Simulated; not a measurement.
# PtCoF6, PBEsol with spin-orbit coupling: a self-consistent calculation at fixed positions

Program: an electronic-structure code (development build), plane waves with its own PAW datasets. The cell matches entry 1536613 of the Crystallography Open Database, at 0.985 times its volume per atom.

## Input

Lengths are in Å, energies in eV and positions fractional. Keys for the starting density, mixing and convergence are left out.

```yaml
crystal:
  lattice:
    - [4.974326, 0.0, 0.0]
    - [-2.487163, 4.307895, 0.0]
    - [0.0, -2.871927, 4.579693]
  atoms:
    - { symbol: Pt, position: [0.0, 0.0, 0.0] }
    - { symbol: Co, position: [0.5, 0.0, 0.5], spin: 3, spin_axis: [-0.75703, -0.05936, 0.65068] }
    - { symbol: F, position: [0.236, 0.876, 0.751] }
    - { symbol: F, position: [0.875, 0.111, 0.751] }
    - { symbol: F, position: [0.64, 0.515, 0.751] }
    - { symbol: F, position: [0.764, 0.124, 0.249] }
    - { symbol: F, position: [0.125, 0.889, 0.249] }
    - { symbol: F, position: [0.36, 0.485, 0.249] }
kpoints:
  mp_grid: { grid: [5, 5, 4], shift: [0.0, 0.5, 0.0] }
magnetization:
  noncollinear: true
  spin_orbit: true
scf:
  occupations: { method: fermi_dirac }
hamiltonian:
  pseudopotentials: { kind: paw_fr }
  xc: pbesol
basis:
  ecutwfc: 420
```

## Result

- Free energy: -22308.4970 eV per cell, -2788.5621 eV per atom (its zero depends on the PAW datasets)
- Energy extrapolated to zero smearing: -22308.4414 eV per cell
- Valence electrons: 77
- k-points at the start of the run: 51
- Spin: spinor wavefunctions
- Total spin moment of the cell: about (-2.8, -1.0, 0.0) μB

Electrons near each atom are the smooth valence density's integral over a sphere (radii in Å: Pt 1.40, Co 1.39, F 0.96). The spheres may overlap, only waves up to 11 Å⁻¹ are summed, and the values aren't ionic charges. The spin moments are the program's own, under a smooth weight round each atom that overlaps its neighbours', so an atom can show some of a neighbour's spin and they needn't add up to the total.

| Atom | Electrons | Spin moment (x, y, z), μB |
|---|---|---|
| Pt 1 | 18.19 | -0.07, 0.00, 0.00 |
| Co 2 | 16.78 | -2.35, -0.92, -0.03 |
| F 3 | 6.77 | -0.14, -0.05, 0.00 |
| F 4 | 6.77 | -0.14, -0.05, 0.00 |
| F 5 | 6.77 | -0.14, -0.05, 0.00 |
| F 6 | 6.77 | -0.14, -0.05, 0.00 |
| F 7 | 6.77 | -0.14, -0.05, 0.00 |
| F 8 | 6.77 | -0.14, -0.05, 0.00 |

Long-wave Fourier components of the smooth valence density, as its integral over the cell times exp(-iG·r), in electrons:

| h k l | d, Å | Re | Im |
|---|---|---|---|
| 0 0 1 | 4.580 | -0.33 | 0.00 |
| 0 1 -1 | 4.111 | 1.09 | 0.00 |
| 1 0 0 | 4.111 | 1.09 | 0.00 |
| 1 -1 0 | 4.111 | 1.09 | 0.00 |
| 0 1 0 | 3.650 | 31.3 | 0.00 |
| 1 0 -1 | 3.650 | 31.3 | 0.00 |
| 1 -1 1 | 3.650 | 31.3 | 0.00 |
| 1 0 1 | 2.686 | 16.3 | 0.00 |
| 1 -1 -1 | 2.686 | 16.3 | 0.00 |
| 0 1 -2 | 2.686 | 16.3 | 0.00 |
| 1 1 -1 | 2.487 | 6.71 | 0.00 |
| 1 -2 1 | 2.487 | 6.71 | 0.00 |
| 2 -1 0 | 2.487 | 6.71 | 0.00 |
| 0 1 1 | 2.317 | -4.09 | 0.00 |

This state isn't known to be the ground state.
